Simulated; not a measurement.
# Na2S4Sb2, PBE: a self-consistent calculation at fixed positions

Program: an electronic-structure code (development build), plane waves with its own PAW datasets. The cell matches entry 1530128 of the Crystallography Open Database, at 0.970 times its volume per atom.

## Input

Lengths are in Å, energies in eV and positions fractional. Keys for the starting density, mixing and convergence are left out.

```yaml
crystal:
  lattice:
    - [5.76847866, 0.0, 0.0]
    - [-0.00704728, 5.7655093, 0.0]
    - [-2.69249779, -2.69795152, 5.58682305]
  atoms:
    - { symbol: Na, position: [0.3684, 0.6338, 0.7495] }
    - { symbol: Na, position: [0.6316, 0.3662, 0.2505] }
    - { symbol: S, position: [0.3091, 0.1319, 0.7399] }
    - { symbol: S, position: [0.6909, 0.8681, 0.2601] }
    - { symbol: Sb, position: [0.10271, 0.89721, 0.25] }
    - { symbol: Sb, position: [0.89729, 0.10279, 0.75] }
    - { symbol: S, position: [0.1319, 0.3093, 0.2406] }
    - { symbol: S, position: [0.8681, 0.6907, 0.7594] }
kpoints:
  mp_grid: { grid: [4, 4, 3], shift: [0.0, 0.0, 0.5] }
magnetization:
  spin_polarized: false
scf:
  occupations: { method: gaussian, width: 0.0215 }
hamiltonian:
  pseudopotentials: { kind: paw }
  xc: pbe
basis:
  ecutwfc: 420
```

## Result

- Free energy: -19555.4108 eV per cell, -2444.4264 eV per atom (its zero depends on the PAW datasets)
- Energy extrapolated to zero smearing: -19555.4108 eV per cell
- Valence electrons: 72
- k-points at the start of the run: 26
- Spin: not polarised

Electrons near each atom are the smooth valence density's integral over a sphere (radii in Å: Na 1.40, S 1.32, Sb 1.40). The spheres may overlap, only waves up to 11 Å⁻¹ are summed, and the values aren't ionic charges.

| Atom | Electrons |
|---|---|
| Na 1 | 8.27 |
| Na 2 | 8.27 |
| S 3 | 5.37 |
| S 4 | 5.37 |
| Sb 5 | 13.06 |
| Sb 6 | 13.06 |
| S 7 | 5.37 |
| S 8 | 5.37 |

Long-wave Fourier components of the smooth valence density, as the integral over the cell of the density times exp(-iG·r), in electrons:

| h k l | d, Å | Re | Im |
|---|---|---|---|
| 0 0 1 | 5.587 | -0.09 | 0.00 |
| 1 0 0 | 5.195 | 11.5 | 0.00 |
| 0 1 0 | 5.192 | 11.6 | 0.00 |
| 1 0 -1 | 5.054 | 1.68 | 0.00 |
| 0 1 -1 | 5.054 | -1.50 | 0.00 |
| 1 -1 0 | 4.080 | 11.4 | 0.00 |
| 1 1 -1 | 4.071 | -0.24 | 0.00 |
| 1 1 0 | 3.366 | 21.3 | 0.00 |
| 1 -1 1 | 3.296 | -20.9 | 0.00 |
| 1 -1 -1 | 3.294 | 20.9 | 0.00 |
| 1 1 -2 | 3.219 | -20.7 | 0.00 |
| 1 0 1 | 3.178 | 0.42 | 0.00 |
| 0 1 1 | 3.176 | -0.50 | 0.00 |
| 0 1 -2 | 3.082 | -6.04 | 0.00 |

This state isn't known to be the ground state.
